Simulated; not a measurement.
# Pb2F2Cl2Sr2NBr, r2SCAN: a self-consistent calculation at fixed positions

Program: an electronic-structure code (development build), plane waves with its own PAW datasets. The cell is a stack of two films. It was generated, and needn't be a real material.

## Input

Lengths are in Å, energies in eV and positions fractional. Keys for the starting density, mixing and convergence are left out.

```yaml
crystal:
  lattice:
    - [3.877826, 0.002068, 0.081161]
    - [-0.004348, -8.343881, -0.078941]
    - [0.145775, 0.067435, 7.463136]
  atoms:
    - { symbol: Pb, position: [0.341061, 0.899005, 0.061376] }
    - { symbol: Pb, position: [0.941031, 0.456321, 0.102833] }
    - { symbol: F, position: [0.866858, 0.468636, 0.459215] }
    - { symbol: F, position: [0.310961, 0.593788, 0.193011] }
    - { symbol: Cl, position: [0.369898, 0.185991, 0.268032] }
    - { symbol: Cl, position: [0.909903, 0.867217, 0.347206] }
    - { symbol: Sr, position: [0.641691, 0.694351, 0.736487] }
    - { symbol: Sr, position: [0.653983, 0.106932, 0.802369] }
    - { symbol: "N", position: [0.132966, 0.891317, 0.728489] }
    - { symbol: Br, position: [0.077357, 0.386426, 0.754655] }
kpoints:
  mp_grid: { grid: [5, 2, 3], shift: [0.5, 0.0, 0.0] }
magnetization:
  spin_polarized: false
scf:
  occupations: { method: fermi_dirac, width: 0.0147 }
  lower_state_search: "off"
hamiltonian:
  pseudopotentials: { kind: paw }
  xc: r2scan
basis:
  ecutwfc: 500
```

## Result

- Free energy: -37921.7773 eV per cell, -3792.1777 eV per atom (its zero depends on the PAW datasets)
- Energy extrapolated to zero smearing: -37921.7773 eV per cell
- Valence electrons: 88
- k-points at the start of the run: 16
- Spin: not polarised

Electrons near each atom are the smooth valence density's integral over a sphere (radii in Å: Pb 1.40, F 0.96, Cl 1.28, Sr 1.40, N 1.02, Br 1.40). The spheres may overlap, only waves up to 11 Å⁻¹ are summed, and the values aren't ionic charges.

| Atom | Electrons |
|---|---|
| Pb 1 | 11.95 |
| Pb 2 | 12.05 |
| F 3 | 6.66 |
| F 4 | 6.76 |
| Cl 5 | 6.13 |
| Cl 6 | 6.18 |
| Sr 7 | 8.07 |
| Sr 8 | 8.08 |
| N 9 | 4.59 |
| Br 10 | 6.23 |

Long-wave Fourier components of the smooth valence density, as its integral over the cell times exp(-iG·r), in electrons:

| h k l | d, Å | Re | Im |
|---|---|---|---|
| 0 1 0 | 8.343 | -4.59 | 7.16 |
| 0 0 1 | 7.457 | 13.9 | -4.41 |
| 0 1 -1 | 5.612 | 3.40 | -5.19 |
| 0 1 1 | 5.510 | 3.26 | 8.81 |
| 0 2 0 | 4.171 | 13.7 | 11.1 |
| 1 0 0 | 3.876 | 5.57 | -1.79 |
| 0 0 2 | 3.729 | -14.5 | -8.44 |
| 0 2 -1 | 3.670 | 2.37 | 10.9 |
| 0 2 1 | 3.612 | 7.66 | -3.91 |
| 1 -1 0 | 3.515 | -17.9 | -3.92 |
| 1 1 0 | 3.514 | -9.89 | -10.7 |
| 1 0 1 | 3.497 | -15.1 | -12.2 |
| 0 1 -2 | 3.428 | -8.77 | -8.57 |
| 1 0 -1 | 3.383 | 4.23 | -7.28 |

This state isn't known to be the ground state.
